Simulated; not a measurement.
# K2Li2S2O8, a composed functional: a self-consistent calculation at fixed positions

Program: an electronic-structure code (development build), plane waves with its own PAW datasets. The cell matches entry 2102090 of the Crystallography Open Database, at 1.005 times its volume per atom.

## Input

Lengths are in Å, energies in eV and positions fractional. Keys for the starting density, mixing and convergence are left out.

```yaml
crystal:
  lattice:
    - [5.21059386, 0.0, 0.0]
    - [-2.60529693, 4.5125025, 0.0]
    - [0.0, 0.0, 8.66128511]
  atoms:
    - { symbol: K, position: [0.0, 0.0, 0.0] }
    - { symbol: K, position: [0.0, 0.0, 0.5] }
    - { symbol: Li, position: [0.33333, 0.66667, 0.311] }
    - { symbol: Li, position: [0.66667, 0.33333, 0.811] }
    - { symbol: S, position: [0.33333, 0.66667, 0.70785] }
    - { symbol: S, position: [0.66667, 0.33333, 0.20785] }
    - { symbol: O, position: [0.33333, 0.66667, 0.5411] }
    - { symbol: O, position: [0.66667, 0.33333, 0.0411] }
    - { symbol: O, position: [0.3589, 0.4211, 0.7615] }
    - { symbol: O, position: [0.9378, 0.3589, 0.2615] }
    - { symbol: O, position: [0.5789, 0.9378, 0.7615] }
    - { symbol: O, position: [0.6411, 0.5789, 0.2615] }
    - { symbol: O, position: [0.0622, 0.6411, 0.7615] }
    - { symbol: O, position: [0.4211, 0.0622, 0.2615] }
kpoints:
  mp_grid: { grid: [4, 4, 2], shift: [0.0, 0.0, 0.0] }
magnetization:
  spin_polarized: false
scf:
  occupations: { method: fermi_dirac }
  lower_state_search: "off"
hamiltonian:
  pseudopotentials: { kind: paw }
  xc: { exchange: r2scan, correlation: pbesol }
basis:
  ecutwfc: 500
```

## Result

- Free energy: -9886.4347 eV per cell, -706.1739 eV per atom (its zero depends on the PAW datasets)
- Energy extrapolated to zero smearing: -9886.4347 eV per cell
- Valence electrons: 84
- k-points at the start of the run: 8
- Spin: not polarised

Electrons near each atom are the smooth valence density's integral over a sphere (radii in Å: K 1.40, Li 1.40, S 1.32, O 0.95). The spheres may overlap, only waves up to 11 Å⁻¹ are summed, and the values aren't ionic charges.

| Atom | Electrons |
|---|---|
| K 1 | 7.81 |
| K 2 | 7.81 |
| Li 3 | 3.61 |
| Li 4 | 3.61 |
| S 5 | 11.16 |
| S 6 | 11.16 |
| O 7 | 6.07 |
| O 8 | 6.07 |
| O 9 | 6.10 |
| O 10 | 6.10 |
| O 11 | 6.10 |
| O 12 | 6.10 |
| O 13 | 6.10 |
| O 14 | 6.10 |

Long-wave Fourier components of the smooth valence density, as its integral over the cell times exp(-iG·r), in electrons:

| h k l | d, Å | Re | Im |
|---|---|---|---|
| 1 0 0 | 4.513 | -4.39 | 0.00 |
| 1 -1 0 | 4.513 | -4.39 | 0.00 |
| 0 1 0 | 4.513 | -4.39 | 0.00 |
| 0 0 2 | 4.331 | -18.8 | -1.11 |
| 0 1 1 | 4.002 | -11.4 | -11.2 |
| 0 1 -1 | 4.002 | 11.4 | -11.2 |
| 1 0 1 | 4.002 | 11.4 | 11.2 |
| 1 0 -1 | 4.002 | -11.4 | 11.2 |
| 1 -1 1 | 4.002 | -11.4 | -11.2 |
| 1 -1 -1 | 4.002 | 11.4 | -11.2 |
| 0 1 2 | 3.124 | 15.2 | 1.37 |
| 0 1 -2 | 3.124 | 15.2 | -1.37 |
| 1 0 2 | 3.124 | 15.2 | 1.37 |
| 1 0 -2 | 3.124 | 15.2 | -1.37 |

This state isn't known to be the ground state.
